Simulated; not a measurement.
# La2Ge4P2Li, a composed functional: a self-consistent calculation at fixed positions

Program: an electronic-structure code (development build), plane waves with its own PAW datasets. The cell is a known structure type with other elements put in, at an estimated volume. It was generated, and needn't be a real material.

## Input

Lengths are in Å, energies in eV and positions fractional. Keys for the starting density, mixing and convergence are left out.

```yaml
crystal:
  lattice:
    - [4.208963, 0.0, 0.0]
    - [2.104482, -10.693154, 0.0]
    - [0.0, 0.0, -4.436557]
  atoms:
    - { symbol: La, position: [0.16537, 0.66926, 0.0] }
    - { symbol: La, position: [0.83463, 0.33074, 0.0] }
    - { symbol: Ge, position: [0.05651, 0.88698, 0.5] }
    - { symbol: Ge, position: [0.94349, 0.11302, 0.5] }
    - { symbol: Ge, position: [0.4433, 0.1134, 0.0] }
    - { symbol: Ge, position: [0.5567, 0.8866, 0.0] }
    - { symbol: P, position: [0.28647, 0.42706, 0.5] }
    - { symbol: P, position: [0.71353, 0.57294, 0.5] }
    - { symbol: Li, position: [0.0, 0.0, 0.0] }
kpoints:
  mp_grid: { grid: [4, 2, 4], shift: [0.5, 0.0, 0.0] }
magnetization:
  spin_polarized: false
scf:
  occupations: { method: fermi_dirac }
  lower_state_search: "off"
hamiltonian:
  pseudopotentials: { kind: paw }
  xc: { exchange: r2scan, correlation: pbesol }
basis:
  ecutwfc: 500
```

## Result

- Free energy: -31516.3956 eV per cell, -3501.8217 eV per atom (its zero depends on the PAW datasets)
- Energy extrapolated to zero smearing: -31516.3435 eV per cell
- Valence electrons: 91
- k-points at the start of the run: 12
- Spin: not polarised

Electrons near each atom are the smooth valence density's integral over a sphere (radii in Å: La 1.40, Ge 1.40, P 1.39, Li 1.40). The spheres may overlap, only waves up to 11 Å⁻¹ are summed, and the values aren't ionic charges.

| Atom | Electrons |
|---|---|
| La 1 | 8.16 |
| La 2 | 8.16 |
| Ge 3 | 12.93 |
| Ge 4 | 12.93 |
| Ge 5 | 13.00 |
| Ge 6 | 13.00 |
| P 7 | 4.34 |
| P 8 | 4.34 |
| Li 9 | 3.52 |

Long-wave Fourier components of the smooth valence density, as its integral over the cell times exp(-iG·r), in electrons:

| h k l | d, Å | Re | Im |
|---|---|---|---|
| 0 1 0 | 10.693 | 25.8 | 0.00 |
| 0 2 0 | 5.347 | 5.95 | 0.00 |
| 0 0 1 | 4.437 | 9.02 | 0.00 |
| 1 0 0 | 4.130 | 7.06 | 0.00 |
| 1 1 0 | 4.130 | 7.06 | 0.00 |
| 0 1 1 | 4.098 | 1.68 | 0.00 |
| 0 1 -1 | 4.098 | 1.68 | 0.00 |
| 1 2 0 | 3.624 | -5.01 | 0.00 |
| 1 -1 0 | 3.624 | -5.01 | 0.00 |
| 0 3 0 | 3.564 | -11.5 | 0.00 |
| 0 2 1 | 3.414 | -5.92 | 0.00 |
| 0 2 -1 | 3.414 | -5.92 | 0.00 |
| 1 1 1 | 3.023 | -29.7 | 0.00 |
| 1 1 -1 | 3.023 | -29.7 | 0.00 |

This state isn't known to be the ground state.
